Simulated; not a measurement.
# SmH2, r2SCAN: a self-consistent calculation at fixed positions

Program: an electronic-structure code (development build), plane waves with its own PAW datasets. The cell is a known structure type with other elements put in, at an estimated volume. It was generated, and needn't be a real material.

## Input

Lengths are in Å, energies in eV and positions fractional. Keys for the starting density, mixing and convergence are left out.

```yaml
crystal:
  lattice:
    - [0.0, 2.627229, 2.627229]
    - [2.627229, 0.0, 2.627229]
    - [2.627229, 2.627229, 0.0]
  atoms:
    - { symbol: Sm, position: [0.0, 0.0, 0.0] }
    - { symbol: H, position: [0.25, 0.25, 0.25] }
    - { symbol: H, position: [0.75, 0.75, 0.75] }
kpoints:
  mp_grid: { grid: [6, 6, 6], shift: [0.0, 0.0, 0.0] }
magnetization:
  spin_polarized: false
scf:
  occupations: { method: gaussian, width: 0.067 }
  lower_state_search: "off"
hamiltonian:
  pseudopotentials: { kind: paw }
  xc: r2scan
basis:
  ecutwfc: 500
```

## Result

- Free energy: -8286.8334 eV per cell, -2762.2778 eV per atom (its zero depends on the PAW datasets)
- Energy extrapolated to zero smearing: -8286.8190 eV per cell
- Valence electrons: 18
- k-points at the start of the run: 16
- Spin: not polarised

Electrons near each atom are the smooth valence density's integral over a sphere (radii in Å: Sm 1.40, H 0.66). The spheres may overlap, only waves up to 11 Å⁻¹ are summed, and the values aren't ionic charges.

| Atom | Electrons |
|---|---|
| Sm 1 | 13.75 |
| H 2 | 0.72 |
| H 3 | 0.72 |

Long-wave Fourier components of the smooth valence density, as its integral over the cell times exp(-iG·r), in electrons:

| h k l | d, Å | Re | Im |
|---|---|---|---|
| 0 0 1 | 3.034 | 8.81 | 0.00 |
| 0 1 0 | 3.034 | 8.81 | 0.00 |
| 1 0 0 | 3.034 | 8.81 | 0.00 |
| 1 1 1 | 3.034 | 8.81 | 0.00 |
| 0 1 1 | 2.627 | 6.10 | 0.00 |
| 1 0 1 | 2.627 | 6.10 | 0.00 |
| 1 1 0 | 2.627 | 6.10 | 0.00 |
| 1 2 1 | 1.858 | 5.36 | 0.00 |
| 2 1 1 | 1.858 | 5.36 | 0.00 |
| 0 1 -1 | 1.858 | 5.36 | 0.00 |
| 1 0 -1 | 1.858 | 5.36 | 0.00 |
| 1 1 2 | 1.858 | 5.36 | 0.00 |
| 1 -1 0 | 1.858 | 5.36 | 0.00 |
| 0 1 2 | 1.584 | 3.04 | 0.00 |

A later search on this cell and these settings reached a state 53 meV per atom lower, so the state above isn't the ground state.
